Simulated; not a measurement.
# TmFe5, r2SCAN +U: a self-consistent calculation at fixed positions

Program: an electronic-structure code (development build), plane waves with its own PAW datasets. The cell is a known structure type with other elements put in, at an estimated volume. It was generated, and needn't be a real material.

## Input

Lengths are in Å, energies in eV and positions fractional. Keys for the starting density, mixing and convergence are left out.

```yaml
crystal:
  lattice:
    - [0.0, 3.236559, 3.236559]
    - [3.236559, 0.0, 3.236559]
    - [3.236559, 3.236559, 0.0]
  atoms:
    - { symbol: Tm, position: [0.0, 0.0, 0.0] }
    - { symbol: Fe, position: [0.625, 0.625, 0.625] }
    - { symbol: Fe, position: [0.125, 0.625, 0.625] }
    - { symbol: Fe, position: [0.625, 0.625, 0.125] }
    - { symbol: Fe, position: [0.625, 0.125, 0.625] }
    - { symbol: Fe, position: [0.25, 0.25, 0.25] }
kpoints:
  mp_grid: { grid: [5, 5, 5], shift: [0.0, 0.0, 0.0] }
magnetization:
  spin_polarized: false
scf:
  occupations: { method: fermi_dirac }
hamiltonian:
  pseudopotentials: { kind: paw }
  xc: r2scan
  hubbard:
    projectors: atomic
    sites:
      - { species: Fe, l: d, u_eff: 4.06 }
      - { species: Tm, l: f, u_eff: 5.98 }
basis:
  ecutwfc: 500
```

## Result

- Free energy: -35325.5293 eV per cell, -5887.5882 eV per atom (its zero depends on the PAW datasets)
- Energy extrapolated to zero smearing: -35325.4268 eV per cell
- Valence electrons: 103
- k-points at the start of the run: 63 (the crystal's symmetry wasn't imposed)
- Spin: not polarised

Electrons near each atom are the smooth valence density's integral over a sphere (radii in Å: Tm 1.40, Fe 1.40). The spheres may overlap, only waves up to 11 Å⁻¹ are summed, and the values aren't ionic charges.

| Atom | Electrons |
|---|---|
| Tm 1 | 21.37 |
| Fe 2 | 16.71 |
| Fe 3 | 16.71 |
| Fe 4 | 16.71 |
| Fe 5 | 16.71 |
| Fe 6 | 15.81 |

Eigenvalues of the Hubbard occupation matrices (for one spin):

- Tm 1 4f: 0.04 1.00 1.00 1.00 1.00 1.00 1.00
- Fe 2 3d: 0.58 0.58 0.84 0.84 0.87
- Fe 3 3d: 0.58 0.58 0.84 0.84 0.87
- Fe 4 3d: 0.58 0.58 0.84 0.84 0.87
- Fe 5 3d: 0.58 0.58 0.84 0.84 0.87
- Fe 6 3d: 0.32 0.32 0.96 0.96 0.96

Long-wave Fourier components of the smooth valence density, as its integral over the cell times exp(-iG·r), in electrons:

| h k l | d, Å | Re | Im |
|---|---|---|---|
| 0 0 1 | 3.737 | -0.53 | 5.41 |
| 0 1 0 | 3.737 | -0.53 | 5.41 |
| 1 0 0 | 3.737 | -0.53 | 5.41 |
| 1 1 1 | 3.737 | -0.53 | -5.41 |
| 0 1 1 | 3.237 | 4.42 | 0.00 |
| 1 0 1 | 3.237 | 4.42 | 0.00 |
| 1 1 0 | 3.237 | 4.42 | 0.00 |
| 0 1 -1 | 2.289 | 22.3 | 0.00 |
| 1 0 -1 | 2.289 | 22.3 | 0.00 |
| 1 1 2 | 2.289 | 22.3 | 0.00 |
| 1 2 1 | 2.289 | 22.3 | 0.00 |
| 1 -1 0 | 2.289 | 22.3 | 0.00 |
| 2 1 1 | 2.289 | 22.3 | 0.00 |
| 1 1 -1 | 1.952 | 22.7 | -19.8 |

This state isn't known to be the ground state.
